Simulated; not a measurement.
# MgAlF4, PBE: a self-consistent calculation at fixed positions

Program: an electronic-structure code (development build), plane waves with its own PAW datasets. The cell is a crystal's, with a point defect. It was generated, and needn't be a real material.

## Input

Lengths are in Å, energies in eV and positions fractional. Keys for the starting density, mixing and convergence are left out.

```yaml
crystal:
  lattice:
    - [-0.06959, 0.029223, 3.299781]
    - [3.503128, -2.940924, 1.553262]
    - [3.628053, 3.006607, -1.696016]
  atoms:
    - { symbol: Mg, position: [0.997657, 0.992053, 0.000135] }
    - { symbol: Al, position: [0.009434, 0.495321, 0.505527] }
    - { symbol: F, position: [0.002287, 0.738597, 0.739503] }
    - { symbol: F, position: [0.997026, 0.268395, 0.26038] }
    - { symbol: F, position: [0.714189, 0.77779, 0.221] }
    - { symbol: F, position: [0.311462, 0.208857, 0.794544] }
kpoints:
  mp_grid: { grid: [6, 4, 4], shift: [0.0, 0.0, 0.0] }
magnetization:
  spin_polarized: false
scf:
  occupations: { method: fermi_dirac }
  lower_state_search: "off"
hamiltonian:
  pseudopotentials: { kind: paw }
  xc: pbe
basis:
  ecutwfc: 420
```

## Result

- Free energy: -5701.0342 eV per cell, -950.1724 eV per atom (its zero depends on the PAW datasets)
- Energy extrapolated to zero smearing: -5701.0217 eV per cell
- Valence electrons: 41
- k-points at the start of the run: 52
- Spin: not polarised

Electrons near each atom are the smooth valence density's integral over a sphere (radii in Å: Mg 1.40, Al 1.40, F 0.96). The spheres may overlap, only waves up to 11 Å⁻¹ are summed, and the values aren't ionic charges.

| Atom | Electrons |
|---|---|
| Mg 1 | 9.87 |
| Al 2 | 5.16 |
| F 3 | 6.84 |
| F 4 | 6.83 |
| F 5 | 6.83 |
| F 6 | 6.83 |

Long-wave Fourier components of the smooth valence density, as its integral over the cell times exp(-iG·r), in electrons:

| h k l | d, Å | Re | Im |
|---|---|---|---|
| 0 0 1 | 4.622 | 8.87 | -0.10 |
| 0 1 0 | 4.536 | 8.31 | 0.50 |
| 0 1 1 | 3.563 | 8.36 | 0.54 |
| 1 0 -1 | 3.041 | -5.22 | 0.47 |
| 0 1 -1 | 2.988 | 8.66 | -0.76 |
| 1 1 0 | 2.946 | -5.00 | 0.91 |
| 1 0 0 | 2.909 | 14.8 | 0.38 |
| 1 1 -1 | 2.865 | 16.4 | 0.22 |
| 0 0 2 | 2.311 | -11.0 | 0.80 |
| 1 -1 -1 | 2.284 | -5.39 | -0.23 |
| 1 0 -2 | 2.284 | -4.24 | 0.05 |
| 0 2 0 | 2.268 | -10.9 | 0.33 |
| 1 1 1 | 2.224 | -5.51 | 0.83 |
| 0 1 2 | 2.222 | 10.3 | 0.13 |

This state isn't known to be the ground state.
